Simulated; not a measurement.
# Pd16Pb4B4, r2SCAN: a self-consistent calculation at fixed positions

Program: an electronic-structure code (development build), plane waves with its own PAW datasets. The cell is a crystal's, with a point defect. It was generated, and needn't be a real material.

## Input

Lengths are in Å, energies in eV and positions fractional. Keys for the starting density, mixing and convergence are left out.

```yaml
crystal:
  lattice:
    - [8.287252, 4.878088, 0.023576]
    - [-2.751574, 4.859307, -0.109185]
    - [0.092572, -0.122374, 7.732895]
  atoms:
    - { symbol: Pd, position: [0.16556, 0.457839, 0.989894] }
    - { symbol: Pd, position: [0.66628, 0.998029, 0.001137] }
    - { symbol: Pd, position: [0.332835, 0.030455, 0.005071] }
    - { symbol: Pd, position: [0.843665, 0.507844, 0.016406] }
    - { symbol: Pb, position: [0.001575, 0.025715, 0.012261] }
    - { symbol: Pb, position: [0.491511, 0.506861, 0.022879] }
    - { symbol: Pd, position: [0.251735, 0.770026, 0.280007] }
    - { symbol: Pd, position: [0.739217, 0.241588, 0.280427] }
    - { symbol: Pd, position: [0.251878, 0.254096, 0.275854] }
    - { symbol: Pd, position: [0.76125, 0.758013, 0.283009] }
    - { symbol: Pd, position: [0.003904, 0.495475, 0.269488] }
    - { symbol: Pd, position: [0.493778, 0.012445, 0.296982] }
    - { symbol: Pd, position: [0.99664, 0.471334, 0.706002] }
    - { symbol: Pd, position: [0.494545, 0.008487, 0.711683] }
    - { symbol: Pd, position: [0.251531, 0.24717, 0.709168] }
    - { symbol: Pd, position: [0.761302, 0.76403, 0.693712] }
    - { symbol: Pb, position: [0.246997, 0.756073, 0.710429] }
    - { symbol: Pd, position: [0.742123, 0.255898, 0.704449] }
    - { symbol: B, position: [0.159367, 0.489716, 0.480977] }
    - { symbol: B, position: [0.664484, 0.00208, 0.501123] }
    - { symbol: B, position: [0.325967, 0.970348, 0.494515] }
    - { symbol: B, position: [0.836655, 0.495513, 0.493437] }
    - { symbol: Pb, position: [0.012238, 0.976814, 0.508265] }
    - { symbol: Pd, position: [0.500226, 0.503683, 0.480553] }
kpoints:
  mp_grid: { grid: [2, 3, 3], shift: [0.5, 0.5, 0.0] }
magnetization:
  spin_polarized: false
scf:
  occupations: { method: fermi_dirac }
  lower_state_search: "off"
hamiltonian:
  pseudopotentials: { kind: paw }
  xc: r2scan
basis:
  ecutwfc: 500
```

## Result

- Free energy: -160078.8402 eV per cell, -6669.9517 eV per atom (its zero depends on the PAW datasets)
- Energy extrapolated to zero smearing: -160078.6487 eV per cell
- Valence electrons: 356
- k-points at the start of the run: 9
- Spin: not polarised

Electrons near each atom are the smooth valence density's integral over a sphere (radii in Å: Pd 1.40, Pb 1.40, B 1.15). The spheres may overlap, only waves up to 11 Å⁻¹ are summed, and the values aren't ionic charges.

| Atom | Electrons |
|---|---|
| Pd 1 | 17.38 |
| Pd 2 | 17.23 |
| Pd 3 | 17.37 |
| Pd 4 | 17.30 |
| Pb 5 | 11.86 |
| Pb 6 | 11.82 |
| Pd 7 | 17.42 |
| Pd 8 | 17.34 |
| Pd 9 | 17.46 |
| Pd 10 | 17.36 |
| Pd 11 | 17.46 |
| Pd 12 | 17.37 |
| Pd 13 | 17.39 |
| Pd 14 | 17.34 |
| Pd 15 | 17.45 |
| Pd 16 | 17.34 |
| Pb 17 | 12.30 |
| Pd 18 | 17.32 |
| B 19 | 2.60 |
| B 20 | 2.61 |
| B 21 | 2.76 |
| B 22 | 2.55 |
| Pb 23 | 11.92 |
| Pd 24 | 16.95 |

Long-wave Fourier components of the smooth valence density, as its integral over the cell times exp(-iG·r), in electrons:

| h k l | d, Å | Re | Im |
|---|---|---|---|
| 1 0 0 | 9.615 | -2.86 | 0.36 |
| 0 0 1 | 7.728 | 6.26 | -12.0 |
| 1 0 1 | 6.040 | 4.26 | -0.97 |
| 1 0 -1 | 6.008 | 10.2 | -6.99 |
| 0 1 0 | 5.580 | 0.44 | -15.2 |
| 1 1 0 | 4.862 | -59.1 | 0.48 |
| 2 0 0 | 4.807 | -41.1 | 3.17 |
| 1 -1 0 | 4.791 | -37.4 | -2.69 |
| 0 1 -1 | 4.611 | -4.56 | -10.7 |
| 0 1 1 | 4.442 | 8.17 | -5.25 |
| 1 1 -1 | 4.175 | -22.0 | 3.64 |
| 1 -1 1 | 4.140 | -15.7 | 7.26 |
| 2 0 1 | 4.092 | -13.4 | 4.59 |
| 2 0 -1 | 4.072 | -16.7 | -0.62 |

This state isn't known to be the ground state.
